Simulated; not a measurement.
# Cl6KRb2Bi, PBE0: a self-consistent calculation at fixed positions

Program: an electronic-structure code (development build), plane waves with its own PAW datasets. The cell is a known structure type with other elements put in, then strained and with its atoms displaced. It was generated, and needn't be a real material.

## Input

Lengths are in Å, energies in eV and positions fractional. Keys for the starting density, mixing and convergence are left out.

```yaml
crystal:
  lattice:
    - [0.000746, 5.377372, 5.376627]
    - [5.376785, 0.00117, 5.376203]
    - [5.377233, 5.377396, 0.000722]
  atoms:
    - { symbol: Cl, position: [0.776418, 0.234106, 0.229792] }
    - { symbol: Cl, position: [0.235531, 0.762165, 0.237291] }
    - { symbol: Cl, position: [0.227581, 0.770311, 0.764541] }
    - { symbol: Cl, position: [0.766722, 0.236322, 0.761828] }
    - { symbol: Cl, position: [0.234956, 0.230728, 0.7672] }
    - { symbol: Cl, position: [0.762755, 0.765225, 0.230542] }
    - { symbol: K, position: [0.502014, 0.502425, 0.50328] }
    - { symbol: Rb, position: [0.25773, 0.243221, 0.252912] }
    - { symbol: Rb, position: [0.754239, 0.75841, 0.7462] }
    - { symbol: Bi, position: [0.001744, 0.999669, 0.996824] }
kpoints:
  mp_grid: { grid: [2, 2, 2], shift: [0, 0, 0] }
magnetization:
  spin_polarized: false
scf:
  occupations: { method: fermi_dirac }
hamiltonian:
  pseudopotentials: { kind: paw }
  xc: pbe0
total_charge: -2
basis:
  ecutwfc: 420
```

## Result

The hybrid ran on the mesh above. Its free energy and density were then corrected to a 3×3×3 mesh, by adding the change that a PBE run showed between the two meshes.

- Free energy: -26956.6307 eV per cell, -2695.6631 eV per atom (its zero depends on the PAW datasets)
- Valence electrons: 86
- k-points at the start of the run: 8
- Spin: not polarised

Electrons near each atom are the smooth valence density's integral over a sphere (radii in Å: Cl 1.28, K 1.40, Rb 1.40, Bi 1.40). The spheres may overlap, only waves up to 11 Å⁻¹ are summed, and the values aren't ionic charges.

| Atom | Electrons |
|---|---|
| Cl 1 | 6.33 |
| Cl 2 | 6.33 |
| Cl 3 | 6.35 |
| Cl 4 | 6.34 |
| Cl 5 | 6.34 |
| Cl 6 | 6.34 |
| K 7 | 7.99 |
| Rb 8 | 7.46 |
| Rb 9 | 7.46 |
| Bi 10 | 13.05 |

Long-wave Fourier components of the smooth valence density, as its integral over the cell times exp(-iG·r), in electrons:

| h k l | d, Å | Re | Im |
|---|---|---|---|
| 1 1 1 | 6.209 | 7.66 | 0.52 |
| 0 0 1 | 6.208 | 8.23 | 0.42 |
| 1 0 0 | 6.208 | 8.82 | -0.05 |
| 0 1 0 | 6.207 | 9.23 | 0.15 |
| 1 0 1 | 5.377 | 17.3 | 0.60 |
| 0 1 1 | 5.377 | 17.5 | 0.30 |
| 1 1 0 | 5.376 | 17.4 | -0.28 |
| 1 1 2 | 3.802 | 17.3 | -0.31 |
| 2 1 1 | 3.802 | 17.2 | -1.64 |
| 1 2 1 | 3.802 | 17.4 | -0.84 |
| 1 0 -1 | 3.801 | 17.5 | -0.49 |
| 1 -1 0 | 3.801 | 17.4 | -0.41 |
| 0 1 -1 | 3.801 | 17.3 | -0.58 |
| 2 1 2 | 3.243 | 1.49 | 0.65 |

This state isn't known to be the ground state.
